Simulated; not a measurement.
# O8W2Mn2, r2SCAN: a self-consistent calculation at fixed positions

Program: an electronic-structure code (development build), plane waves with its own PAW datasets. The cell is a slab in vacuum. It was generated, and needn't be a real material.

## Input

Lengths are in Å, energies in eV and positions fractional. Keys for the starting density, mixing and convergence are left out.

```yaml
crystal:
  lattice:
    - [4.968801, 0.0, 0.0]
    - [0.332451, 5.465355, 0.0]
    - [0.0, 0.0, 13.716526]
  atoms:
    - { symbol: O, position: [0.253494, 0.37257, 0.077323] }
    - { symbol: O, position: [0.755672, 0.369687, 0.337992] }
    - { symbol: O, position: [0.747951, 0.629686, 0.156655] }
    - { symbol: O, position: [0.254152, 0.632672, 0.258279] }
    - { symbol: O, position: [0.222643, 0.105163, 0.275433] }
    - { symbol: O, position: [0.793827, 0.109328, 0.140723] }
    - { symbol: O, position: [0.793773, 0.898155, 0.316357] }
    - { symbol: O, position: [0.21884, 0.893914, 0.092687] }
    - { symbol: W, position: [0.001666, 0.184952, 0.025146] }
    - { symbol: W, position: [0.003493, 0.817515, 0.206473] }
    - { symbol: Mn, position: [0.502415, 0.685247, 0.025325] }
    - { symbol: Mn, position: [0.509116, 0.311032, 0.205984] }
kpoints:
  mp_grid: { grid: [4, 4, 1], shift: [0.5, 0.0, 0.0] }
magnetization:
  spin_polarized: false
scf:
  occupations: { method: fermi_dirac }
  lower_state_search: "off"
hamiltonian:
  pseudopotentials: { kind: paw }
  xc: r2scan
basis:
  ecutwfc: 500
```

## Result

- Free energy: -33132.2221 eV per cell, -2761.0185 eV per atom (its zero depends on the PAW datasets)
- Energy extrapolated to zero smearing: -33131.9401 eV per cell
- Valence electrons: 106
- k-points at the start of the run: 8
- Spin: not polarised

Electrons near each atom are the smooth valence density's integral over a sphere (radii in Å: O 0.95, W 1.40, Mn 1.40). The spheres may overlap, only waves up to 11 Å⁻¹ are summed, and the values aren't ionic charges.

| Atom | Electrons |
|---|---|
| O 1 | 5.71 |
| O 2 | 5.17 |
| O 3 | 5.75 |
| O 4 | 5.78 |
| O 5 | 5.41 |
| O 6 | 5.78 |
| O 7 | 5.51 |
| O 8 | 5.77 |
| W 9 | 12.59 |
| W 10 | 13.84 |
| Mn 11 | 14.01 |
| Mn 12 | 14.19 |

Long-wave Fourier components of the smooth valence density, as its integral over the cell times exp(-iG·r), in electrons:

| h k l | d, Å | Re | Im |
|---|---|---|---|
| 0 0 1 | 13.716 | 45.4 | -69.3 |
| 0 0 2 | 6.858 | -12.7 | -30.4 |
| 0 1 0 | 5.465 | 1.17 | -0.18 |
| 0 1 1 | 5.077 | -1.19 | 0.17 |
| 0 1 -1 | 5.077 | 0.21 | 3.45 |
| 1 0 0 | 4.960 | 0.37 | 0.37 |
| 1 0 1 | 4.664 | 0.01 | -7.59 |
| 1 0 -1 | 4.664 | -4.23 | -5.09 |
| 0 0 3 | 4.572 | 6.84 | 1.75 |
| 0 1 2 | 4.274 | -0.68 | 1.42 |
| 0 1 -2 | 4.274 | -3.17 | 1.19 |
| 1 0 2 | 4.019 | -7.02 | -2.34 |
| 1 0 -2 | 4.019 | 3.14 | -5.34 |
| 1 1 0 | 3.789 | 20.4 | -0.96 |

This state isn't known to be the ground state.
